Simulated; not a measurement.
# NaTlCs2Cl6, a composed functional: a self-consistent calculation at fixed positions

Program: an electronic-structure code (development build), plane waves with its own PAW datasets. The cell is a known structure type with other elements put in, then strained and with its atoms displaced. It was generated, and needn't be a real material.

## Input

Lengths are in Å, energies in eV and positions fractional. Keys for the starting density, mixing and convergence are left out.

```yaml
crystal:
  lattice:
    - [0.024743, 5.356469, 5.214928]
    - [5.317833, 0.02338, 5.21629]
    - [5.286989, 5.326988, 0.054225]
  atoms:
    - { symbol: Na, position: [0.029229, 0.007671, 0.996499] }
    - { symbol: Tl, position: [0.496669, 0.480585, 0.53039] }
    - { symbol: Cs, position: [0.237851, 0.25148, 0.262927] }
    - { symbol: Cs, position: [0.764511, 0.725474, 0.714225] }
    - { symbol: Cl, position: [0.719534, 0.264074, 0.235117] }
    - { symbol: Cl, position: [0.257721, 0.74752, 0.268344] }
    - { symbol: Cl, position: [0.253045, 0.712833, 0.764214] }
    - { symbol: Cl, position: [0.732838, 0.22223, 0.788442] }
    - { symbol: Cl, position: [0.243911, 0.263649, 0.745577] }
    - { symbol: Cl, position: [0.756618, 0.724676, 0.263282] }
kpoints:
  mp_grid: { grid: [3, 3, 3], shift: [0.5, 0.5, 0.5] }
magnetization:
  spin_polarized: false
scf:
  occupations: { method: fermi_dirac }
  lower_state_search: "off"
hamiltonian:
  pseudopotentials: { kind: paw }
  xc: { exchange: { rpw86: 0.39, pbe: 0.61 }, correlation: pbe }
basis:
  ecutwfc: 420
```

## Result

- Free energy: -30878.2642 eV per cell, -3087.8264 eV per atom (its zero depends on the PAW datasets)
- Energy extrapolated to zero smearing: -30878.2642 eV per cell
- Valence electrons: 82
- k-points at the start of the run: 14
- Spin: not polarised

Electrons near each atom are the smooth valence density's integral over a sphere (radii in Å: Na 1.40, Tl 1.40, Cs 1.40, Cl 1.28). The spheres may overlap, only waves up to 11 Å⁻¹ are summed, and the values aren't ionic charges.

| Atom | Electrons |
|---|---|
| Na 1 | 8.37 |
| Tl 2 | 11.21 |
| Cs 3 | 6.68 |
| Cs 4 | 6.68 |
| Cl 5 | 6.20 |
| Cl 6 | 6.22 |
| Cl 7 | 6.24 |
| Cl 8 | 6.20 |
| Cl 9 | 6.27 |
| Cl 10 | 6.19 |

Long-wave Fourier components of the smooth valence density, as its integral over the cell times exp(-iG·r), in electrons:

| h k l | d, Å | Re | Im |
|---|---|---|---|
| 1 1 1 | 6.123 | -1.89 | -0.80 |
| 0 1 0 | 6.087 | -6.10 | -1.84 |
| 1 0 0 | 6.084 | -3.40 | -1.78 |
| 0 0 1 | 6.039 | -3.25 | 1.84 |
| 1 0 1 | 5.330 | 16.8 | -1.41 |
| 0 1 1 | 5.290 | 17.7 | -4.31 |
| 1 1 0 | 5.188 | 16.6 | 1.62 |
| 1 -1 0 | 3.757 | 14.9 | -2.36 |
| 1 1 2 | 3.752 | 14.3 | -1.20 |
| 2 1 1 | 3.736 | 14.0 | 0.47 |
| 1 2 1 | 3.724 | 14.5 | -1.65 |
| 0 1 -1 | 3.699 | 14.6 | -0.35 |
| 1 0 -1 | 3.684 | 13.9 | 0.46 |
| 2 1 2 | 3.215 | 0.84 | -0.98 |

This state isn't known to be the ground state.
